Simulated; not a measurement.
# B2Os3Lu, RPBE: a self-consistent calculation at fixed positions

Program: an electronic-structure code (development build), plane waves with its own PAW datasets. The cell is a slab in vacuum. It was generated, and needn't be a real material.

## Input

Lengths are in Å, energies in eV and positions fractional. Keys for the starting density, mixing and convergence are left out.

```yaml
crystal:
  lattice:
    - [5.612227, 0.0, 0.0]
    - [2.877559, -4.711406, 0.0]
    - [0.0, 0.0, 18.72436931]
  atoms:
    - { symbol: B, position: [0.665202, 0.662785, 0.53704036] }
    - { symbol: B, position: [0.338462, 0.32467, 0.54604613] }
    - { symbol: Os, position: [0.994278, 0.491773, 0.45983056], spin: 2.0 }
    - { symbol: Os, position: [0.48596, 0.044066, 0.45395388], spin: 2.0 }
    - { symbol: Os, position: [0.514684, 0.459107, 0.45902568], spin: 2.0 }
    - { symbol: Lu, position: [0.998384, 0.987555, 0.53882284] }
kpoints:
  mp_grid: { grid: [4, 4, 1], shift: [0.0, 0.5, 0.0] }
magnetization:
  spin_polarized: true
scf:
  occupations: { method: cold, width: 0.0125 }
hamiltonian:
  pseudopotentials: { kind: paw }
  xc: rpbe
efield:
  axis: 3
  dipole_correction: true
  amplitude: -0.253
basis:
  ecutwfc: 420
```

## Result

- Free energy: -49244.1597 eV per cell, -8207.3599 eV per atom (its zero depends on the PAW datasets)
- Energy extrapolated to zero smearing: -49244.1597 eV per cell
- Valence electrons: 79
- k-points at the start of the run: 8
- Spin: collinear
- Total spin moment of the cell: about -0.2 μB

Electrons near each atom are the smooth valence density's integral over a sphere (radii in Å: B 1.15, Os 1.40, Lu 1.40). The spheres may overlap, only waves up to 11 Å⁻¹ are summed, and the values aren't ionic charges. The spin moments are the program's own, from other spheres that don't overlap.

| Atom | Electrons | Spin moment, μB |
|---|---|---|
| B 1 | 2.58 | -0.03 |
| B 2 | 2.61 | -0.03 |
| Os 3 | 14.80 | -0.09 |
| Os 4 | 14.88 | 0.07 |
| Os 5 | 14.87 | -0.09 |
| Lu 6 | 22.65 | 0.00 |

Long-wave Fourier components of the smooth valence density, as its integral over the cell times exp(-iG·r), in electrons:

| h k l | d, Å | Re | Im |
|---|---|---|---|
| 0 0 1 | 18.724 | -75.2 | -4.97 |
| 0 0 2 | 9.362 | 64.5 | 8.96 |
| 0 0 3 | 6.242 | -49.3 | -11.3 |
| 1 1 0 | 4.854 | 6.06 | 5.24 |
| 1 0 0 | 4.790 | 6.03 | 0.67 |
| 0 1 0 | 4.711 | 5.93 | -5.82 |
| 1 1 1 | 4.699 | -5.72 | 2.75 |
| 1 1 -1 | 4.699 | -6.45 | -12.6 |
| 0 0 4 | 4.681 | 32.2 | 11.7 |
| 1 0 1 | 4.640 | -5.92 | 7.07 |
| 1 0 -1 | 4.640 | -6.30 | -8.46 |
| 0 1 1 | 4.569 | -7.88 | 12.4 |
| 0 1 -1 | 4.569 | -3.62 | -1.50 |
| 1 1 2 | 4.309 | 5.43 | -10.3 |

This state isn't known to be the ground state.
